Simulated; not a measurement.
# GdH2, r2SCAN: a self-consistent calculation at fixed positions

Program: an electronic-structure code (development build), plane waves with its own PAW datasets. The cell is a known structure type with other elements put in, then strained and with its atoms displaced. It was generated, and needn't be a real material.

## Input

Lengths are in Å, energies in eV and positions fractional. Keys for the starting density, mixing and convergence are left out.

```yaml
crystal:
  lattice:
    - [-0.005145, 2.71903, 2.747278]
    - [2.76883, -0.008061, 2.750194]
    - [2.765955, 2.71907, -0.005185]
  atoms:
    - { symbol: Gd, position: [0.941132, 0.056258, 0.0166] }
    - { symbol: H, position: [0.219419, 0.234421, 0.240973] }
    - { symbol: H, position: [0.764743, 0.738254, 0.749592] }
kpoints:
  mp_grid: { grid: [6, 6, 6], shift: [0.0, 0.0, 0.0] }
magnetization:
  spin_polarized: false
scf:
  occupations: { method: fermi_dirac }
  lower_state_search: standard
hamiltonian:
  pseudopotentials: { kind: paw }
  xc: r2scan
basis:
  ecutwfc: 500
```

## Result

- Free energy: -9372.1945 eV per cell, -3124.0648 eV per atom (its zero depends on the PAW datasets)
- Energy extrapolated to zero smearing: -9372.1233 eV per cell
- Valence electrons: 20
- k-points at the start of the run: 112
- Spin: not polarised

Electrons near each atom are the smooth valence density's integral over a sphere (radii in Å: Gd 1.40, H 0.66). The spheres may overlap, only waves up to 11 Å⁻¹ are summed, and the values aren't ionic charges.

| Atom | Electrons |
|---|---|
| Gd 1 | 15.82 |
| H 2 | 0.69 |
| H 3 | 0.69 |

Long-wave Fourier components of the smooth valence density, as the integral over the cell of the density times exp(-iG·r), in electrons:

| h k l | d, Å | Re | Im |
|---|---|---|---|
| 0 1 0 | 3.178 | 10.4 | -3.81 |
| 0 0 1 | 3.174 | 11.0 | -1.14 |
| 1 0 0 | 3.174 | 10.6 | 4.01 |
| 1 1 1 | 3.166 | 10.7 | -1.00 |
| 0 1 1 | 2.770 | 7.33 | -4.56 |
| 1 1 0 | 2.751 | 8.31 | -0.04 |
| 1 0 1 | 2.723 | 7.89 | 2.44 |
| 1 0 -1 | 1.953 | 6.68 | 2.96 |
| 1 2 1 | 1.951 | 6.73 | -2.51 |
| 1 -1 0 | 1.945 | 5.73 | 4.20 |
| 1 1 2 | 1.939 | 7.16 | -1.03 |
| 0 1 -1 | 1.938 | 7.11 | -1.52 |
| 2 1 1 | 1.933 | 6.95 | 1.96 |
| 0 2 1 | 1.668 | 3.25 | -3.45 |

This state isn't known to be the ground state. Spin polarisation was switched off, and a magnetic state may lie much lower.
